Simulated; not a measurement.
# NaScSe2, a composed functional: a self-consistent calculation at fixed positions

Program: an electronic-structure code (development build), plane waves with its own PAW datasets. The cell is a known structure type with other elements put in, at an estimated volume, with no exact symmetry. It was generated, and needn't be a real material.

## Input

Lengths are in Å, energies in eV and positions fractional. Keys for the starting density, mixing and convergence are left out.

```yaml
crystal:
  lattice:
    - [1.91348805, 3.36525601, 0.02577074]
    - [-1.90093924, 3.35801067, -0.00467964]
    - [0.04944866, -2.21963793, 6.6963459]
  atoms:
    - { symbol: Na, position: [0.002529, 0.027811, 0.007257] }
    - { symbol: Sc, position: [0.493416, 0.499511, 0.508559] }
    - { symbol: Se, position: [0.276279, 0.195541, 0.715313] }
    - { symbol: Se, position: [0.774168, 0.761877, 0.27905] }
kpoints:
  mp_grid: { grid: [6, 6, 3], shift: [0.5, 0.5, 0.5] }
magnetization:
  spin_polarized: false
scf:
  occupations: { method: fermi_dirac, width: 0.0116 }
  lower_state_search: "off"
hamiltonian:
  pseudopotentials: { kind: paw }
  xc: { exchange: r2scan, correlation: pbesol }
basis:
  ecutwfc: 500
```

## Result

- Free energy: -14610.2014 eV per cell, -3652.5504 eV per atom (its zero depends on the PAW datasets)
- Energy extrapolated to zero smearing: -14610.2014 eV per cell
- Valence electrons: 52
- k-points at the start of the run: 54
- Spin: not polarised

Electrons near each atom are the smooth valence density's integral over a sphere (radii in Å: Na 1.40, Sc 1.40, Se 1.40). The spheres may overlap, only waves up to 11 Å⁻¹ are summed, and the values aren't ionic charges.

| Atom | Electrons |
|---|---|
| Na 1 | 8.29 |
| Sc 2 | 9.57 |
| Se 3 | 15.33 |
| Se 4 | 15.28 |

Long-wave Fourier components of the smooth valence density, as its integral over the cell times exp(-iG·r), in electrons:

| h k l | d, Å | Re | Im |
|---|---|---|---|
| 0 0 1 | 6.703 | -7.10 | 0.00 |
| 0 0 2 | 3.351 | -7.94 | -2.14 |
| 1 1 -1 | 3.312 | 0.08 | -1.66 |
| 1 0 0 | 3.287 | 0.03 | -0.37 |
| 0 1 0 | 3.263 | 4.86 | -0.58 |
| 1 1 0 | 3.194 | -9.13 | -0.45 |
| 0 1 -1 | 3.156 | -9.31 | -3.15 |
| 1 0 -1 | 3.139 | -8.55 | 4.73 |
| 1 0 1 | 2.794 | 32.6 | -3.35 |
| 1 1 -2 | 2.786 | 32.6 | -0.98 |
| 0 1 1 | 2.752 | 30.7 | 1.17 |
| 1 1 1 | 2.587 | 8.33 | -1.48 |
| 0 1 -2 | 2.570 | 4.53 | -0.74 |
| 1 0 -2 | 2.540 | 8.41 | -1.83 |

This state isn't known to be the ground state.
